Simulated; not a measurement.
# Mn13Ni, a composed functional +U: a self-consistent calculation at fixed positions

Program: an electronic-structure code (development build), plane waves with its own PAW datasets. The cell is a known structure type with other elements put in, then strained and with its atoms displaced. It was generated, and needn't be a real material.

## Input

Lengths are in Å, energies in eV and positions fractional. Keys for the starting density, mixing and convergence are left out.

```yaml
crystal:
  lattice:
    - [3.608159, 3.794064, 3.924539]
    - [3.60217, -3.728883, 3.868608]
    - [2.983101, -0.027302, -3.935267]
  atoms:
    - { symbol: Mn, position: [0.385672, 0.739041, 0.294992] }
    - { symbol: Mn, position: [0.190984, 0.596944, 0.64659] }
    - { symbol: Mn, position: [0.592832, 0.222711, 0.647544] }
    - { symbol: Mn, position: [0.77318, 0.373498, 0.371902] }
    - { symbol: Ni, position: [0.026403, 0.998032, 0.515114] }
    - { symbol: Mn, position: [0.347548, 0.019759, 0.804564] }
    - { symbol: Mn, position: [0.011742, 0.658024, 0.193395] }
    - { symbol: Mn, position: [0.646001, 0.992186, 0.195466] }
    - { symbol: Mn, position: [0.98617, 0.371767, 0.857148] }
    - { symbol: Mn, position: [0.245042, 0.169863, 0.373859] }
    - { symbol: Mn, position: [0.786759, 0.798618, 0.645569] }
    - { symbol: Mn, position: [0.607827, 0.610416, 0.897894] }
    - { symbol: Mn, position: [0.372563, 0.387972, 0.099672] }
    - { symbol: Mn, position: [0.981176, 0.006837, 0.996266] }
kpoints:
  mp_grid: { grid: [3, 3, 4], shift: [0.5, 0.5, 0.5] }
magnetization:
  spin_polarized: false
scf:
  occupations: { method: fermi_dirac }
  lower_state_search: "off"
hamiltonian:
  pseudopotentials: { kind: paw }
  xc: { exchange: r2scan, correlation: pbe }
  hubbard:
    projectors: all-electron-ortho-atomic
    sites: [{ species: Ni, l: d, u: 7.67, j: 0.76 }]
basis:
  ecutwfc: 500
```

## Result

- Free energy: -56569.3192 eV per cell, -4040.6657 eV per atom (its zero depends on the PAW datasets)
- Energy extrapolated to zero smearing: -56568.9049 eV per cell
- Valence electrons: 213
- k-points at the start of the run: 18
- Spin: not polarised

Electrons near each atom are the smooth valence density's integral over a sphere (radii in Å: Mn 1.40, Ni 1.38). The spheres may overlap, only waves up to 11 Å⁻¹ are summed, and the values aren't ionic charges.

| Atom | Electrons |
|---|---|
| Mn 1 | 14.44 |
| Mn 2 | 14.41 |
| Mn 3 | 14.48 |
| Mn 4 | 14.32 |
| Ni 5 | 18.16 |
| Mn 6 | 14.56 |
| Mn 7 | 14.70 |
| Mn 8 | 14.53 |
| Mn 9 | 14.58 |
| Mn 10 | 14.60 |
| Mn 11 | 14.51 |
| Mn 12 | 14.46 |
| Mn 13 | 14.63 |
| Mn 14 | 14.55 |

Eigenvalues of the Hubbard occupation matrices (for one spin):

- Ni 5 3d: 0.87 0.88 0.90 0.93 0.94

Long-wave Fourier components of the smooth valence density, as its integral over the cell times exp(-iG·r), in electrons:

| h k l | d, Å | Re | Im |
|---|---|---|---|
| 1 0 0 | 6.136 | 9.84 | -3.58 |
| 0 1 0 | 6.076 | 11.1 | -0.61 |
| 1 1 0 | 5.227 | 3.82 | 5.40 |
| 0 0 1 | 4.862 | -6.19 | -0.09 |
| 1 0 -1 | 4.032 | -1.77 | -3.06 |
| 0 1 -1 | 3.984 | -14.8 | 2.37 |
| 1 1 -1 | 3.917 | -17.1 | 3.50 |
| 1 -1 0 | 3.761 | 9.49 | -5.84 |
| 0 1 1 | 3.633 | -11.0 | 3.34 |
| 1 0 1 | 3.622 | -13.4 | 5.43 |
| 1 1 1 | 3.285 | -4.82 | -8.09 |
| 2 1 0 | 3.174 | 8.09 | 2.87 |
| 1 2 0 | 3.149 | -4.23 | -0.67 |
| 2 0 0 | 3.068 | 7.56 | -1.11 |

This state isn't known to be the ground state.
